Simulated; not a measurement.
# Ag2F6Rb2, PBE: a self-consistent calculation at fixed positions

Program: an electronic-structure code (development build), plane waves with its own PAW datasets. The cell is strained, with displaced atoms. It was generated, and needn't be a real material.

## Input

Lengths are in Å, energies in eV and positions fractional. Keys for the starting density, mixing and convergence are left out.

```yaml
crystal:
  lattice:
    - [-3.108545, 3.112325, 4.290362]
    - [3.141334, -3.169978, 4.358247]
    - [3.148067, 3.2095, -4.333636]
  atoms:
    - { symbol: Ag, position: [0.494141, 0.002567, 0.501879] }
    - { symbol: Ag, position: [0.987024, 0.496383, 0.48832] }
    - { symbol: F, position: [0.752591, 0.248459, 0.500803] }
    - { symbol: F, position: [0.250044, 0.752946, 0.500182] }
    - { symbol: Rb, position: [0.254065, 0.25165, 0.005785] }
    - { symbol: Rb, position: [0.750155, 0.746485, 0.996221] }
    - { symbol: F, position: [0.72932, 0.23047, 0.956001] }
    - { symbol: F, position: [0.231393, 0.270828, 0.505415] }
    - { symbol: F, position: [0.270993, 0.780302, 0.03918] }
    - { symbol: F, position: [0.775972, 0.733354, 0.505768] }
kpoints:
  mp_grid: { grid: [4, 4, 4], shift: [0.5, 0.5, 0.0] }
magnetization:
  spin_polarized: false
scf:
  occupations: { method: fermi_dirac }
  lower_state_search: "off"
hamiltonian:
  pseudopotentials: { kind: paw }
  xc: pbe
basis:
  ecutwfc: 420
```

## Result

- Free energy: -26567.8800 eV per cell, -2656.7880 eV per atom (its zero depends on the PAW datasets)
- Energy extrapolated to zero smearing: -26567.8456 eV per cell
- Valence electrons: 98
- k-points at the start of the run: 32
- Spin: not polarised

Electrons near each atom are the smooth valence density's integral over a sphere (radii in Å: Ag 1.40, F 0.96, Rb 1.40). The spheres may overlap, only waves up to 11 Å⁻¹ are summed, and the values aren't ionic charges.

| Atom | Electrons |
|---|---|
| Ag 1 | 18.05 |
| Ag 2 | 18.07 |
| F 3 | 6.66 |
| F 4 | 6.66 |
| Rb 5 | 7.44 |
| Rb 6 | 7.44 |
| F 7 | 6.67 |
| F 8 | 6.66 |
| F 9 | 6.66 |
| F 10 | 6.68 |

Long-wave Fourier components of the smooth valence density, as the integral over the cell of the density times exp(-iG·r), in electrons:

| h k l | d, Å | Re | Im |
|---|---|---|---|
| 0 1 -1 | 5.136 | 0.14 | -0.62 |
| 0 1 0 | 5.105 | 0.48 | -0.67 |
| 1 0 0 | 5.070 | 0.02 | 0.66 |
| 1 0 -1 | 5.067 | 0.02 | 0.59 |
| 0 0 1 | 4.487 | -31.8 | -0.35 |
| 1 -1 0 | 4.430 | -31.7 | -2.43 |
| 1 1 -1 | 4.324 | 31.2 | 0.45 |
| 1 -1 1 | 3.160 | 24.1 | 1.90 |
| 1 -1 -1 | 3.144 | 24.2 | 0.05 |
| 1 1 -2 | 3.120 | -23.6 | -1.23 |
| 0 2 -1 | 3.118 | -23.5 | 1.42 |
| 1 1 0 | 3.107 | -23.6 | -1.65 |
| 2 0 -1 | 3.071 | -23.3 | -2.13 |
| 0 1 -2 | 2.704 | -4.26 | 1.70 |

This state isn't known to be the ground state.
